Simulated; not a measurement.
# Lu6Pb2Ag, r2SCAN: a self-consistent calculation at fixed positions

Program: an electronic-structure code (development build), plane waves with its own PAW datasets. The cell is a known structure type with other elements put in, at an estimated volume. It was generated, and needn't be a real material.

## Input

Lengths are in Å, energies in eV and positions fractional. Keys for the starting density, mixing and convergence are left out.

```yaml
crystal:
  lattice:
    - [8.251646, 0.0, 0.0]
    - [-4.125823, 7.146137, 0.0]
    - [0.0, 0.0, 4.250439]
  atoms:
    - { symbol: Lu, position: [0.608, 0.0, 0.5] }
    - { symbol: Lu, position: [0.392, 0.392, 0.5] }
    - { symbol: Lu, position: [0.0, 0.608, 0.5] }
    - { symbol: Pb, position: [0.3333, 0.6667, 0.0] }
    - { symbol: Pb, position: [0.6667, 0.3333, 0.0] }
    - { symbol: Lu, position: [0.236, 0.0, 0.0] }
    - { symbol: Lu, position: [0.764, 0.764, 0.0] }
    - { symbol: Lu, position: [0.0, 0.236, 0.0] }
    - { symbol: Ag, position: [0.0, 0.0, 0.5] }
kpoints:
  mp_grid: { grid: [3, 3, 4], shift: [0.0, 0.0, 0.5] }
magnetization:
  spin_polarized: false
scf:
  occupations: { method: fermi_dirac }
  lower_state_search: "off"
hamiltonian:
  pseudopotentials: { kind: paw }
  xc: r2scan
basis:
  ecutwfc: 500
```

## Result

- Free energy: -119910.7833 eV per cell, -13323.4204 eV per atom (its zero depends on the PAW datasets)
- Energy extrapolated to zero smearing: -119910.5934 eV per cell
- Valence electrons: 197
- k-points at the start of the run: 8
- Spin: not polarised

Electrons near each atom are the smooth valence density's integral over a sphere (radii in Å: Lu 1.40, Pb 1.40, Ag 1.40). The spheres may overlap, only waves up to 11 Å⁻¹ are summed, and the values aren't ionic charges.

| Atom | Electrons |
|---|---|
| Lu 1 | 22.70 |
| Lu 2 | 22.70 |
| Lu 3 | 22.70 |
| Pb 4 | 12.22 |
| Pb 5 | 12.22 |
| Lu 6 | 22.82 |
| Lu 7 | 22.82 |
| Lu 8 | 22.82 |
| Ag 9 | 18.35 |

Long-wave Fourier components of the smooth valence density, as its integral over the cell times exp(-iG·r), in electrons:

| h k l | d, Å | Re | Im |
|---|---|---|---|
| 0 1 0 | 7.146 | 19.5 | 0.00 |
| 1 0 0 | 7.146 | 19.5 | 0.00 |
| 1 -1 0 | 7.146 | 19.4 | 0.00 |
| 0 0 1 | 4.250 | 4.87 | 0.00 |
| 1 1 0 | 4.126 | -7.97 | 8.28 |
| 1 -2 0 | 4.126 | -7.97 | 8.28 |
| 2 -1 0 | 4.126 | -7.97 | -8.28 |
| 0 1 1 | 3.653 | 9.52 | 0.00 |
| 0 1 -1 | 3.653 | 9.52 | 0.00 |
| 1 0 1 | 3.653 | 9.52 | 0.00 |
| 1 0 -1 | 3.653 | 9.52 | 0.00 |
| 1 -1 1 | 3.653 | 9.51 | 0.00 |
| 1 -1 -1 | 3.653 | 9.51 | 0.00 |
| 0 2 0 | 3.573 | 13.7 | 0.00 |

This state isn't known to be the ground state.
